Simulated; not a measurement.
# AgLi2Pb, HSE06: a self-consistent calculation at fixed positions

Program: an electronic-structure code (development build), plane waves with its own PAW datasets. The cell is strained, with displaced atoms. It was generated, and needn't be a real material.

## Input

Lengths are in Å, energies in eV and positions fractional. Keys for the starting density, mixing and convergence are left out.

```yaml
crystal:
  lattice:
    - [0.008686, 3.367604, 3.326233]
    - [3.435899, -0.053599, 3.388519]
    - [3.399408, 3.393399, -0.017109]
  atoms:
    - { symbol: Ag, position: [0.757274, 0.70431, 0.790204] }
    - { symbol: Li, position: [0.210145, 0.310109, 0.242101] }
    - { symbol: Pb, position: [0.014943, 0.929147, 0.030047] }
    - { symbol: Li, position: [0.531521, 0.487768, 0.548372] }
kpoints:
  mp_grid: { grid: [3, 3, 3], shift: [0, 0, 0] }
magnetization:
  spin_polarized: false
scf:
  occupations: { method: cold, width: 0.1205 }
hamiltonian:
  pseudopotentials: { kind: paw }
  xc: hse06
basis:
  ecutwfc: 420
```

## Result

The hybrid ran on the mesh above. Its free energy and density were then corrected to a 5×5×5 mesh, by adding the change that a PBE run showed between the two meshes.

- Free energy: -19914.1744 eV per cell, -4978.5436 eV per atom (its zero depends on the PAW datasets)
- Valence electrons: 39
- k-points at the start of the run: 14
- Spin: not polarised

Electrons near each atom are the smooth valence density's integral over a sphere (radii in Å: Ag 1.40, Li 1.40, Pb 1.40). The spheres may overlap, only waves up to 11 Å⁻¹ are summed, and the values aren't ionic charges.

| Atom | Electrons |
|---|---|
| Ag 1 | 18.09 |
| Li 2 | 2.73 |
| Pb 3 | 12.12 |
| Li 4 | 2.59 |

Long-wave Fourier components of the smooth valence density, as the integral over the cell of the density times exp(-iG·r), in electrons:

| h k l | d, Å | Re | Im |
|---|---|---|---|
| 0 1 0 | 3.979 | 1.48 | 16.3 |
| 0 0 1 | 3.923 | 11.1 | 11.1 |
| 1 1 1 | 3.896 | 7.41 | -10.3 |
| 1 0 0 | 3.883 | 8.52 | 12.2 |
| 0 1 1 | 3.413 | -5.51 | 1.86 |
| 1 0 1 | 3.406 | -5.16 | 0.13 |
| 1 1 0 | 3.365 | -5.41 | -0.38 |
| 0 1 -1 | 2.422 | 16.5 | 8.70 |
| 1 -1 0 | 2.421 | 17.6 | -5.84 |
| 1 2 1 | 2.412 | 17.6 | 4.79 |
| 1 1 2 | 2.402 | 18.5 | -3.98 |
| 1 0 -1 | 2.381 | 18.9 | 3.15 |
| 2 1 1 | 2.366 | 18.6 | -0.86 |
| 1 -1 1 | 2.073 | 7.85 | 3.96 |

This state isn't known to be the ground state.
